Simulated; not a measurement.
# I2H2O8, r2SCAN: a self-consistent calculation at fixed positions

Program: an electronic-structure code (development build), plane waves with its own PAW datasets. The cell is a known structure type with other elements put in, then strained and with its atoms displaced. It was generated, and needn't be a real material.

## Input

Lengths are in Å, energies in eV and positions fractional. Keys for the starting density, mixing and convergence are left out.

```yaml
crystal:
  lattice:
    - [5.101797, 0.008038, -0.069569]
    - [0.009798, 6.247507, -0.038598]
    - [-0.132159, -0.033336, 5.370806]
  atoms:
    - { symbol: I, position: [0.502199, 0.684099, 0.249888] }
    - { symbol: I, position: [0.505873, 0.313465, 0.741758] }
    - { symbol: H, position: [0.002974, 0.179121, 0.250589] }
    - { symbol: H, position: [0.001682, 0.820937, 0.737229] }
    - { symbol: O, position: [0.241439, 0.357563, 0.385961] }
    - { symbol: O, position: [0.754911, 0.368001, 0.11567] }
    - { symbol: O, position: [0.759448, 0.640153, 0.610899] }
    - { symbol: O, position: [0.24307, 0.646402, 0.8893] }
    - { symbol: O, position: [0.213482, 0.900051, 0.480222] }
    - { symbol: O, position: [0.794296, 0.891731, 0.022652] }
    - { symbol: O, position: [0.804477, 0.106218, 0.514191] }
    - { symbol: O, position: [0.204074, 0.109294, 0.977782] }
kpoints:
  mp_grid: { grid: [4, 3, 4], shift: [0.5, 0.0, 0.5] }
magnetization:
  spin_polarized: false
scf:
  occupations: { method: fermi_dirac, width: 0.0204 }
  lower_state_search: "off"
hamiltonian:
  pseudopotentials: { kind: paw }
  xc: r2scan
basis:
  ecutwfc: 500
```

## Result

- Free energy: -19600.0311 eV per cell, -1633.3359 eV per atom (its zero depends on the PAW datasets)
- Energy extrapolated to zero smearing: -19600.0141 eV per cell
- Valence electrons: 84
- k-points at the start of the run: 24
- Spin: not polarised

Electrons near each atom are the smooth valence density's integral over a sphere (radii in Å: I 1.40, H 0.66, O 0.95). The spheres may overlap, only waves up to 11 Å⁻¹ are summed, and the values aren't ionic charges.

| Atom | Electrons |
|---|---|
| I 1 | 14.51 |
| I 2 | 14.49 |
| H 3 | 0.31 |
| H 4 | 0.30 |
| O 5 | 5.33 |
| O 6 | 5.33 |
| O 7 | 5.33 |
| O 8 | 5.32 |
| O 9 | 5.25 |
| O 10 | 5.24 |
| O 11 | 5.25 |
| O 12 | 5.23 |

Long-wave Fourier components of the smooth valence density, as its integral over the cell times exp(-iG·r), in electrons:

| h k l | d, Å | Re | Im |
|---|---|---|---|
| 0 1 0 | 6.247 | -7.36 | -0.02 |
| 0 0 1 | 5.368 | -0.83 | -0.43 |
| 1 0 0 | 5.098 | -18.3 | 0.50 |
| 0 1 -1 | 4.096 | -12.5 | 0.66 |
| 0 1 1 | 4.047 | 12.2 | 1.29 |
| 1 1 0 | 3.955 | 13.4 | -1.11 |
| 1 -1 0 | 3.945 | 13.6 | -0.60 |
| 1 0 -1 | 3.769 | 0.26 | -0.10 |
| 1 0 1 | 3.628 | 0.44 | 0.03 |
| 1 1 -1 | 3.243 | 19.3 | -0.47 |
| 1 -1 -1 | 3.212 | -20.1 | 1.07 |
| 1 -1 1 | 3.146 | 19.3 | -0.42 |
| 1 1 1 | 3.129 | -19.3 | 0.33 |
| 0 2 0 | 3.124 | -13.6 | -0.19 |

This state isn't known to be the ground state.
